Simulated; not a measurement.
# ErEu3, r2SCAN: a self-consistent calculation at fixed positions

Program: an electronic-structure code (development build), plane waves with its own PAW datasets. The cell is a known structure type with other elements put in, then strained and with its atoms displaced. It was generated, and needn't be a real material.

## Input

Lengths are in Å, energies in eV and positions fractional. Keys for the starting density, mixing and convergence are left out.

```yaml
crystal:
  lattice:
    - [5.086952, 0.027594, 0.036842]
    - [0.027594, 5.098505, 0.015277]
    - [0.036842, 0.015277, 5.094171]
  atoms:
    - { symbol: Er, position: [0.924086, 0.933409, 0.982652] }
    - { symbol: Eu, position: [0.93785, 0.485056, 0.475747] }
    - { symbol: Eu, position: [0.500205, 0.900836, 0.460919] }
    - { symbol: Eu, position: [0.431737, 0.503988, 0.998664] }
kpoints:
  mp_grid: { grid: [4, 4, 4], shift: [0.5, 0.0, 0.5] }
magnetization:
  spin_polarized: false
scf:
  occupations: { method: gaussian, width: 0.1458 }
  lower_state_search: standard
hamiltonian:
  pseudopotentials: { kind: paw }
  xc: r2scan
basis:
  ecutwfc: 500
```

## Result

- Free energy: -38413.4926 eV per cell, -9603.3732 eV per atom (its zero depends on the PAW datasets)
- Energy extrapolated to zero smearing: -38413.3410 eV per cell
- Valence electrons: 73
- k-points at the start of the run: 32
- Spin: not polarised

Electrons near each atom are the smooth valence density's integral over a sphere (radii in Å: Er 1.40, Eu 1.40). The spheres may overlap, only waves up to 11 Å⁻¹ are summed, and the values aren't ionic charges.

| Atom | Electrons |
|---|---|
| Er 1 | 20.01 |
| Eu 2 | 14.80 |
| Eu 3 | 14.84 |
| Eu 4 | 14.80 |

Long-wave Fourier components of the smooth valence density, as its integral over the cell times exp(-iG·r), in electrons:

| h k l | d, Å | Re | Im |
|---|---|---|---|
| 0 1 0 | 5.098 | 0.98 | 14.6 |
| 0 0 1 | 5.094 | 5.52 | -3.23 |
| 1 0 0 | 5.086 | 3.18 | 8.11 |
| 1 0 1 | 3.625 | 4.65 | 1.20 |
| 1 1 0 | 3.620 | 1.41 | 5.28 |
| 0 1 1 | 3.614 | 6.47 | 2.55 |
| 0 1 -1 | 3.593 | 5.00 | 0.55 |
| 1 -1 0 | 3.582 | 6.51 | 8.90 |
| 1 0 -1 | 3.574 | 4.87 | -3.95 |
| 1 1 1 | 2.971 | 30.1 | 28.8 |
| 1 -1 1 | 2.938 | 39.6 | 7.17 |
| 1 1 -1 | 2.931 | 36.2 | 20.2 |
| 1 -1 -1 | 2.921 | 37.8 | -2.47 |
| 0 2 0 | 2.549 | 27.5 | 18.5 |

This state isn't known to be the ground state.
